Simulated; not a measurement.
# C4O8Rb4, PBE: a self-consistent calculation at fixed positions

Program: an electronic-structure code (development build), plane waves with its own PAW datasets. The cell is strained, with displaced atoms. It was generated, and needn't be a real material.

## Input

Lengths are in Å, energies in eV and positions fractional. Keys for the starting density, mixing and convergence are left out.

```yaml
crystal:
  lattice:
    - [11.194552, -0.000865, -0.000687]
    - [-0.000482, 6.242695, -0.000245]
    - [-0.00022, -0.000141, 3.593107]
  atoms:
    - { symbol: C, position: [0.453924, 0.072321, 0.996521] }
    - { symbol: C, position: [0.568373, 0.941937, 0.005657] }
    - { symbol: C, position: [0.951977, 0.425705, 0.982753] }
    - { symbol: C, position: [0.064915, 0.58242, 0.993359] }
    - { symbol: O, position: [0.459713, 0.280847, 0.989243] }
    - { symbol: O, position: [0.559747, 0.759653, 0.023535] }
    - { symbol: O, position: [0.946659, 0.24108, 0.015251] }
    - { symbol: O, position: [0.05125, 0.760103, 0.98287] }
    - { symbol: O, position: [0.343176, 0.970922, 0.982905] }
    - { symbol: O, position: [0.651924, 0.035235, 0.023169] }
    - { symbol: O, position: [0.840353, 0.535648, 0.013432] }
    - { symbol: O, position: [0.146545, 0.468386, 0.017231] }
    - { symbol: Rb, position: [0.34599, 0.596064, 0.522325] }
    - { symbol: Rb, position: [0.648215, 0.409125, 0.505995] }
    - { symbol: Rb, position: [0.849902, 0.92433, 0.492744] }
    - { symbol: Rb, position: [0.159332, 0.095629, 0.524426] }
kpoints:
  mp_grid: { grid: [2, 3, 5], shift: [0.5, 0.0, 0.5] }
magnetization:
  spin_polarized: false
scf:
  occupations: { method: fermi_dirac }
  lower_state_search: "off"
hamiltonian:
  pseudopotentials: { kind: paw }
  xc: pbe
basis:
  ecutwfc: 420
```

## Result

- Free energy: -18612.7506 eV per cell, -1163.2969 eV per atom (its zero depends on the PAW datasets)
- Energy extrapolated to zero smearing: -18612.7506 eV per cell
- Valence electrons: 100
- k-points at the start of the run: 15
- Spin: not polarised

Electrons near each atom are the smooth valence density's integral over a sphere (radii in Å: C 1.06, O 0.95, Rb 1.40). The spheres may overlap, only waves up to 11 Å⁻¹ are summed, and the values aren't ionic charges.

| Atom | Electrons |
|---|---|
| C 1 | 5.00 |
| C 2 | 7.02 |
| C 3 | 5.48 |
| C 4 | 6.72 |
| O 5 | 5.87 |
| O 6 | 6.19 |
| O 7 | 6.12 |
| O 8 | 6.21 |
| O 9 | 5.77 |
| O 10 | 6.28 |
| O 11 | 5.74 |
| O 12 | 6.16 |
| Rb 13 | 7.47 |
| Rb 14 | 7.49 |
| Rb 15 | 7.47 |
| Rb 16 | 7.48 |

Long-wave Fourier components of the smooth valence density, as the integral over the cell of the density times exp(-iG·r), in electrons:

| h k l | d, Å | Re | Im |
|---|---|---|---|
| 1 0 0 | 11.195 | -0.27 | 0.68 |
| 0 1 0 | 6.243 | 0.43 | -0.65 |
| 2 0 0 | 5.597 | 10.1 | -2.37 |
| 1 -1 0 | 5.453 | -9.19 | 0.32 |
| 1 1 0 | 5.452 | -7.95 | 1.17 |
| 2 -1 0 | 4.168 | -0.47 | 0.94 |
| 2 1 0 | 4.167 | -0.94 | -0.91 |
| 3 0 0 | 3.732 | -0.24 | 2.05 |
| 0 0 1 | 3.593 | 29.7 | 0.30 |
| 1 0 -1 | 3.421 | -2.59 | 0.87 |
| 1 0 1 | 3.421 | 3.08 | 1.19 |
| 3 -1 0 | 3.203 | -1.08 | 1.37 |
| 3 1 0 | 3.203 | 1.12 | 5.38 |
| 0 2 0 | 3.121 | 11.8 | 0.79 |

This state isn't known to be the ground state.
